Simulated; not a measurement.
# Au3Cd3Ce3, PBE: a self-consistent calculation at fixed positions

Program: an electronic-structure code (development build), plane waves with its own PAW datasets. The cell is strained, with displaced atoms. It was generated, and needn't be a real material.

## Input

Lengths are in Å, energies in eV and positions fractional. Keys for the starting density, mixing and convergence are left out.

```yaml
crystal:
  lattice:
    - [7.894517, -0.006576, -0.013083]
    - [-3.952953, 6.829309, -0.075616]
    - [-0.006852, -0.049682, 4.11321]
  atoms:
    - { symbol: Au, position: [0.996669, 0.997486, 0.001333] }
    - { symbol: Cd, position: [0.737283, 0.99062, 0.478635] }
    - { symbol: Cd, position: [0.254438, 0.254851, 0.493603] }
    - { symbol: Cd, position: [0.004139, 0.76115, 0.511994] }
    - { symbol: Au, position: [0.340437, 0.671092, 0.49212] }
    - { symbol: Au, position: [0.677789, 0.335947, 0.502093] }
    - { symbol: Ce, position: [0.412494, 0.003035, 0.000683] }
    - { symbol: Ce, position: [0.587983, 0.58741, 0.992631] }
    - { symbol: Ce, position: [0.999127, 0.407022, 0.991418] }
kpoints:
  mp_grid: { grid: [3, 3, 5], shift: [0.5, 0.5, 0.5] }
magnetization:
  spin_polarized: false
scf:
  occupations: { method: fermi_dirac }
  lower_state_search: "off"
hamiltonian:
  pseudopotentials: { kind: paw }
  xc: pbe
basis:
  ecutwfc: 420
```

## Result

- Free energy: -83943.3235 eV per cell, -9327.0359 eV per atom (its zero depends on the PAW datasets)
- Energy extrapolated to zero smearing: -83942.9442 eV per cell
- Valence electrons: 153
- k-points at the start of the run: 23
- Spin: not polarised

Electrons near each atom are the smooth valence density's integral over a sphere (radii in Å: Au 1.40, Cd 1.40, Ce 1.40). The spheres may overlap, only waves up to 11 Å⁻¹ are summed, and the values aren't ionic charges.

| Atom | Electrons |
|---|---|
| Au 1 | 17.90 |
| Cd 2 | 18.82 |
| Cd 3 | 18.80 |
| Cd 4 | 18.81 |
| Au 5 | 17.90 |
| Au 6 | 17.90 |
| Ce 7 | 9.28 |
| Ce 8 | 9.28 |
| Ce 9 | 9.28 |

Long-wave Fourier components of the smooth valence density, as its integral over the cell times exp(-iG·r), in electrons:

| h k l | d, Å | Re | Im |
|---|---|---|---|
| 1 -1 0 | 6.839 | 11.6 | 0.82 |
| 1 0 0 | 6.829 | 9.92 | 0.88 |
| 0 1 0 | 6.824 | 12.5 | 1.22 |
| 0 0 1 | 4.112 | -41.5 | -1.56 |
| 2 -1 0 | 3.947 | 18.6 | -22.2 |
| 1 -2 0 | 3.945 | 18.7 | 15.9 |
| 1 1 0 | 3.939 | 18.1 | 17.4 |
| 0 1 -1 | 3.560 | 8.13 | 1.15 |
| 1 0 -1 | 3.546 | 8.50 | -1.44 |
| 1 -1 1 | 3.539 | 11.6 | -0.69 |
| 1 -1 -1 | 3.510 | 4.26 | 0.03 |
| 1 0 1 | 3.500 | 9.52 | 1.68 |
| 0 1 1 | 3.485 | 6.38 | -3.42 |
| 2 -2 0 | 3.419 | -3.58 | -0.91 |

This state isn't known to be the ground state.
